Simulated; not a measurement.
# Pb2Ti2O6, r2SCAN: a self-consistent calculation at fixed positions

Program: an electronic-structure code (development build), plane waves with its own PAW datasets. The cell matches entry 2107524 of the Crystallography Open Database, at 0.966 times its volume per atom.

## Input

Lengths are in Å, energies in eV and positions fractional. Keys for the starting density, mixing and convergence are left out.

```yaml
crystal:
  lattice:
    - [3.87576447, 0.0, 0.0]
    - [0.0, 3.87576447, 0.0]
    - [0.0, 0.0, 8.11013427]
  atoms:
    - { symbol: Pb, position: [0.0, 0.0, 0.0] }
    - { symbol: Pb, position: [0.0, 0.0, 0.5] }
    - { symbol: Ti, position: [0.5, 0.5, 0.26625] }
    - { symbol: Ti, position: [0.5, 0.5, 0.76625] }
    - { symbol: O, position: [0.5, 0.5, 0.048] }
    - { symbol: O, position: [0.5, 0.5, 0.548] }
    - { symbol: O, position: [0.5, 0.0, 0.298] }
    - { symbol: O, position: [0.5, 0.0, 0.798] }
    - { symbol: O, position: [0.0, 0.5, 0.298] }
    - { symbol: O, position: [0.0, 0.5, 0.798] }
kpoints:
  mp_grid: { grid: [5, 5, 3], shift: [0.0, 0.0, 0.0] }
magnetization:
  spin_polarized: true
scf:
  occupations: { method: fermi_dirac }
hamiltonian:
  pseudopotentials: { kind: paw }
  xc: r2scan
total_charge: 1
basis:
  ecutwfc: 500
```

## Result

- Free energy: -32281.8963 eV per cell, -3228.1896 eV per atom (its zero depends on the PAW datasets)
- Energy extrapolated to zero smearing: -32281.8334 eV per cell
- Valence electrons: 87
- k-points at the start of the run: 12
- Spin: collinear, with every site's spin moment under 0.01 μB

Electrons near each atom are the smooth valence density's integral over a sphere (radii in Å: Pb 1.40, Ti 1.40, O 0.95). The spheres may overlap, only waves up to 11 Å⁻¹ are summed, and the values aren't ionic charges.

| Atom | Electrons |
|---|---|
| Pb 1 | 11.71 |
| Pb 2 | 11.71 |
| Ti 3 | 12.06 |
| Ti 4 | 12.06 |
| O 5 | 5.70 |
| O 6 | 5.70 |
| O 7 | 5.71 |
| O 8 | 5.71 |
| O 9 | 5.71 |
| O 10 | 5.71 |

Long-wave Fourier components of the smooth valence density, as its integral over the cell times exp(-iG·r), in electrons:

| h k l | d, Å | Re | Im |
|---|---|---|---|
| 0 0 2 | 4.055 | -6.54 | 9.28 |
| 0 1 0 | 3.876 | -8.65 | 0.00 |
| 1 0 0 | 3.876 | -8.65 | 0.00 |
| 0 1 2 | 2.802 | 20.0 | 2.14 |
| 0 1 -2 | 2.802 | 20.0 | -2.14 |
| 1 0 2 | 2.802 | 20.0 | 2.14 |
| 1 0 -2 | 2.802 | 20.0 | -2.14 |
| 1 1 0 | 2.741 | 18.3 | 0.00 |
| 1 -1 0 | 2.741 | 18.3 | 0.00 |
| 1 1 2 | 2.271 | 17.3 | -9.97 |
| 1 1 -2 | 2.271 | 17.3 | 9.97 |
| 1 -1 2 | 2.271 | 17.3 | -9.97 |
| 1 -1 -2 | 2.271 | 17.3 | 9.97 |
| 0 0 4 | 2.027 | 24.3 | -21.3 |

This state isn't known to be the ground state.
